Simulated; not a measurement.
# Te3Se, LDA: a self-consistent calculation at fixed positions

Program: an electronic-structure code (development build), plane waves with its own PAW datasets. The cell is a known structure type with other elements put in, at an estimated volume. It was generated, and needn't be a real material.

## Input

Lengths are in Å, energies in eV and positions fractional. Keys for the starting density, mixing and convergence are left out.

```yaml
crystal:
  lattice:
    - [4.896238, 0.0, 0.0]
    - [0.0, 4.896238, 0.0]
    - [0.0, 0.0, 4.896238]
  atoms:
    - { symbol: Te, position: [0.0, 0.5, 0.5] }
    - { symbol: Te, position: [0.5, 0.0, 0.5] }
    - { symbol: Te, position: [0.5, 0.5, 0.0] }
    - { symbol: Se, position: [0.0, 0.0, 0.0] }
kpoints:
  mp_grid: { grid: [4, 4, 4], shift: [0.0, 0.0, 0.0] }
magnetization:
  spin_polarized: false
scf:
  occupations: { method: fermi_dirac }
  lower_state_search: "off"
hamiltonian:
  pseudopotentials: { kind: paw }
  xc: lda
basis:
  ecutwfc: 420
```

## Result

- Free energy: -25862.7944 eV per cell, -6465.6986 eV per atom (its zero depends on the PAW datasets)
- Energy extrapolated to zero smearing: -25862.7041 eV per cell
- Valence electrons: 64
- k-points at the start of the run: 10
- Spin: not polarised

Electrons near each atom are the smooth valence density's integral over a sphere (radii in Å: Te 1.40, Se 1.40). The spheres may overlap, only waves up to 11 Å⁻¹ are summed, and the values aren't ionic charges.

| Atom | Electrons |
|---|---|
| Te 1 | 13.83 |
| Te 2 | 13.83 |
| Te 3 | 13.83 |
| Se 4 | 14.60 |

Long-wave Fourier components of the smooth valence density, as its integral over the cell times exp(-iG·r), in electrons:

| h k l | d, Å | Re | Im |
|---|---|---|---|
| 0 0 1 | 4.896 | 0.92 | 0.00 |
| 0 1 0 | 4.896 | 0.92 | 0.00 |
| 1 0 0 | 4.896 | 0.92 | 0.00 |
| 0 1 1 | 3.462 | 1.34 | 0.00 |
| 0 1 -1 | 3.462 | 1.34 | 0.00 |
| 1 0 1 | 3.462 | 1.34 | 0.00 |
| 1 0 -1 | 3.462 | 1.34 | 0.00 |
| 1 1 0 | 3.462 | 1.34 | 0.00 |
| 1 -1 0 | 3.462 | 1.34 | 0.00 |
| 1 1 1 | 2.827 | 36.8 | 0.00 |
| 1 1 -1 | 2.827 | 36.8 | 0.00 |
| 1 -1 1 | 2.827 | 36.8 | 0.00 |
| 1 -1 -1 | 2.827 | 36.8 | 0.00 |
| 0 0 2 | 2.448 | 32.2 | 0.00 |

This state isn't known to be the ground state.
